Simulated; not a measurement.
# Mo2Cd2O8, r2SCAN: a self-consistent calculation at fixed positions

Program: an electronic-structure code (development build), plane waves with its own PAW datasets. The cell is a slab in vacuum. It was generated, and needn't be a real material.

## Input

Lengths are in Å, energies in eV and positions fractional. Keys for the starting density, mixing and convergence are left out.

```yaml
crystal:
  lattice:
    - [6.915996, 0.0, 0.0]
    - [2.040988, -4.795834, 0.0]
    - [0.0, 0.0, 20.52898308]
  atoms:
    - { symbol: Mo, position: [0.871472, 0.07329, 0.46988681] }
    - { symbol: Mo, position: [0.45442, 0.795638, 0.53269384] }
    - { symbol: Cd, position: [0.04133, 0.503001, 0.58595124] }
    - { symbol: Cd, position: [0.303794, 0.353532, 0.41523361] }
    - { symbol: O, position: [0.957885, 0.266429, 0.41404876] }
    - { symbol: O, position: [0.682675, 0.839124, 0.56439838] }
    - { symbol: O, position: [0.068964, 0.74109, 0.48688659] }
    - { symbol: O, position: [0.52377, 0.589633, 0.45676724] }
    - { symbol: O, position: [0.37511, 0.592027, 0.58407042] }
    - { symbol: O, position: [0.658892, 0.024957, 0.43756406] }
    - { symbol: O, position: [0.261828, 0.121437, 0.51180692] }
    - { symbol: O, position: [0.818907, 0.282368, 0.54499733] }
kpoints:
  mp_grid: { grid: [3, 4, 1], shift: [0.0, 0.0, 0.0] }
magnetization:
  spin_polarized: false
scf:
  occupations: { method: fermi_dirac, width: 0.0861 }
  lower_state_search: "off"
hamiltonian:
  pseudopotentials: { kind: paw }
  xc: r2scan
efield:
  axis: 3
  dipole_correction: true
  amplitude: -0.062
basis:
  ecutwfc: 500
```

## Result

- Free energy: -31017.6616 eV per cell, -2584.8051 eV per atom (its zero depends on the PAW datasets)
- Energy extrapolated to zero smearing: -31017.6616 eV per cell
- Valence electrons: 116
- k-points at the start of the run: 7
- Spin: not polarised

Electrons near each atom are the smooth valence density's integral over a sphere (radii in Å: Mo 1.40, Cd 1.40, O 0.95). The spheres may overlap, only waves up to 11 Å⁻¹ are summed, and the values aren't ionic charges.

| Atom | Electrons |
|---|---|
| Mo 1 | 14.30 |
| Mo 2 | 14.24 |
| Cd 3 | 18.32 |
| Cd 4 | 18.31 |
| O 5 | 5.69 |
| O 6 | 5.69 |
| O 7 | 5.77 |
| O 8 | 5.65 |
| O 9 | 5.74 |
| O 10 | 5.78 |
| O 11 | 5.79 |
| O 12 | 5.67 |

Long-wave Fourier components of the smooth valence density, as its integral over the cell times exp(-iG·r), in electrons:

| h k l | d, Å | Re | Im |
|---|---|---|---|
| 0 0 1 | 20.529 | -106 | 0.38 |
| 0 0 2 | 10.264 | 78.1 | -0.59 |
| 0 0 3 | 6.843 | -41.5 | 0.56 |
| 1 0 0 | 6.364 | 5.60 | -10.5 |
| 1 0 1 | 6.078 | -6.59 | 13.2 |
| 1 0 -1 | 6.078 | -2.14 | 3.37 |
| 1 0 2 | 5.409 | 4.74 | -10.6 |
| 1 0 -2 | 5.409 | -2.31 | 5.21 |
| 0 0 4 | 5.132 | 6.03 | -0.30 |
| 1 1 0 | 4.850 | -10.0 | 7.46 |
| 0 1 0 | 4.796 | -13.3 | -6.94 |
| 1 1 1 | 4.720 | 13.5 | -10.2 |
| 1 1 -1 | 4.720 | 1.07 | -0.83 |
| 0 1 1 | 4.670 | -3.57 | -1.08 |

This state isn't known to be the ground state.
